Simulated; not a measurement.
# Sb2Y, r2SCAN with spin-orbit coupling: a self-consistent calculation at fixed positions

Program: an electronic-structure code (development build), plane waves with its own PAW datasets. The cell is a known structure type with other elements put in, then strained and with its atoms displaced. It was generated, and needn't be a real material.

## Input

Lengths are in Å, energies in eV and positions fractional. Keys for the starting density, mixing and convergence are left out.

```yaml
crystal:
  lattice:
    - [2.296449, 4.106939, -0.058608]
    - [-2.296575, 4.107011, -0.019039]
    - [-0.038639, -0.043776, 4.605116]
  atoms:
    - { symbol: Sb, position: [0.325091, 0.343933, 0.52966] }
    - { symbol: Sb, position: [0.677703, 0.643792, 0.537694] }
    - { symbol: "Y", position: [0.99032, 0.037511, 0.947186] }
kpoints:
  mp_grid: { grid: [5, 5, 4], shift: [0.0, 0.0, 0.5] }
magnetization:
  noncollinear: true
  spin_orbit: true
scf:
  occupations: { method: fermi_dirac }
hamiltonian:
  pseudopotentials: { kind: paw_fr }
  xc: r2scan
basis:
  ecutwfc: 500
```

## Result

- Free energy: -16831.5282 eV per cell, -5610.5094 eV per atom (its zero depends on the PAW datasets)
- Energy extrapolated to zero smearing: -16831.5053 eV per cell
- Valence electrons: 41
- k-points at the start of the run: 50
- Spin: spinor wavefunctions, with every site's spin moment under 0.01 μB

Electrons near each atom are the smooth valence density's integral over a sphere (radii in Å: Sb 1.40, Y 1.40). The spheres may overlap, only waves up to 11 Å⁻¹ are summed, and the values aren't ionic charges.

| Atom | Electrons |
|---|---|
| Sb 1 | 13.35 |
| Sb 2 | 13.37 |
| Y 3 | 8.76 |

Long-wave Fourier components of the smooth valence density, as its integral over the cell times exp(-iG·r), in electrons:

| h k l | d, Å | Re | Im |
|---|---|---|---|
| 0 0 1 | 4.604 | -15.8 | 7.44 |
| 1 1 0 | 4.106 | -3.32 | -1.54 |
| 0 1 0 | 4.009 | -6.20 | -2.12 |
| 1 0 0 | 4.008 | -2.94 | 0.51 |
| 1 1 -1 | 3.094 | 12.4 | -0.78 |
| 1 0 -1 | 3.060 | 13.4 | 0.22 |
| 1 1 1 | 3.036 | 13.7 | -0.68 |
| 0 1 1 | 3.032 | 15.2 | -1.22 |
| 0 1 -1 | 3.015 | 14.8 | -0.16 |
| 1 0 1 | 2.987 | 12.0 | 0.40 |
| 1 2 0 | 2.352 | 17.4 | -0.56 |
| 2 1 0 | 2.351 | 18.0 | -0.13 |
| 0 0 2 | 2.302 | 15.2 | -3.32 |
| 1 -1 0 | 2.296 | 17.0 | 0.41 |

This state isn't known to be the ground state.
